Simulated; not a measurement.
# Sr2P4, HSE06: a self-consistent calculation at fixed positions

Program: an electronic-structure code (development build), plane waves with its own PAW datasets. The cell is a known structure type with other elements put in, at an estimated volume. It was generated, and needn't be a real material.

## Input

Lengths are in Å, energies in eV and positions fractional. Keys for the starting density, mixing and convergence are left out.

```yaml
crystal:
  lattice:
    - [5.74093, 0.0, 0.0]
    - [0.0, 6.540001, 0.0]
    - [0.0, 0.0, 3.139695]
  atoms:
    - { symbol: Sr, position: [0.0, 0.0, 0.0] }
    - { symbol: Sr, position: [0.5, 0.5, 0.5] }
    - { symbol: P, position: [0.17, 0.3666, 0.0] }
    - { symbol: P, position: [0.83, 0.6334, 0.0] }
    - { symbol: P, position: [0.67, 0.1334, 0.5] }
    - { symbol: P, position: [0.33, 0.8666, 0.5] }
kpoints:
  mp_grid: { grid: [2, 2, 4], shift: [0, 0, 0] }
magnetization:
  spin_polarized: false
scf:
  occupations: { method: fermi_dirac }
hamiltonian:
  pseudopotentials: { kind: paw }
  xc: hse06
basis:
  ecutwfc: 420
```

## Result

The hybrid ran on the mesh above. Its free energy and density were then corrected to a 3×3×6 mesh, by adding the change that a PBE run showed between the two meshes.

- Free energy: -10111.7837 eV per cell, -1685.2973 eV per atom (its zero depends on the PAW datasets)
- Valence electrons: 40
- k-points at the start of the run: 12
- Spin: not polarised

Electrons near each atom are the smooth valence density's integral over a sphere (radii in Å: Sr 1.40, P 1.39). The spheres may overlap, only waves up to 11 Å⁻¹ are summed, and the values aren't ionic charges.

| Atom | Electrons |
|---|---|
| Sr 1 | 8.61 |
| Sr 2 | 8.61 |
| P 3 | 4.40 |
| P 4 | 4.40 |
| P 5 | 4.40 |
| P 6 | 4.40 |

Long-wave Fourier components of the smooth valence density, as its integral over the cell times exp(-iG·r), in electrons:

| h k l | d, Å | Re | Im |
|---|---|---|---|
| 1 1 0 | 4.314 | 9.27 | 0.00 |
| 1 -1 0 | 4.314 | 9.27 | 0.00 |
| 0 2 0 | 3.270 | 9.35 | 0.00 |
| 2 0 0 | 2.870 | 5.30 | 0.00 |
| 1 2 0 | 2.841 | 5.37 | 0.00 |
| 1 -2 0 | 2.841 | -5.37 | 0.00 |
| 0 1 1 | 2.830 | 4.55 | 0.00 |
| 0 1 -1 | 2.830 | 4.55 | 0.00 |
| 1 0 1 | 2.755 | 11.1 | 0.00 |
| 1 0 -1 | 2.755 | 11.1 | 0.00 |
| 2 1 0 | 2.628 | -3.13 | 0.00 |
| 2 -1 0 | 2.628 | 3.13 | 0.00 |
| 1 1 1 | 2.539 | -2.86 | 0.00 |
| 1 1 -1 | 2.539 | -2.86 | 0.00 |

This state isn't known to be the ground state.
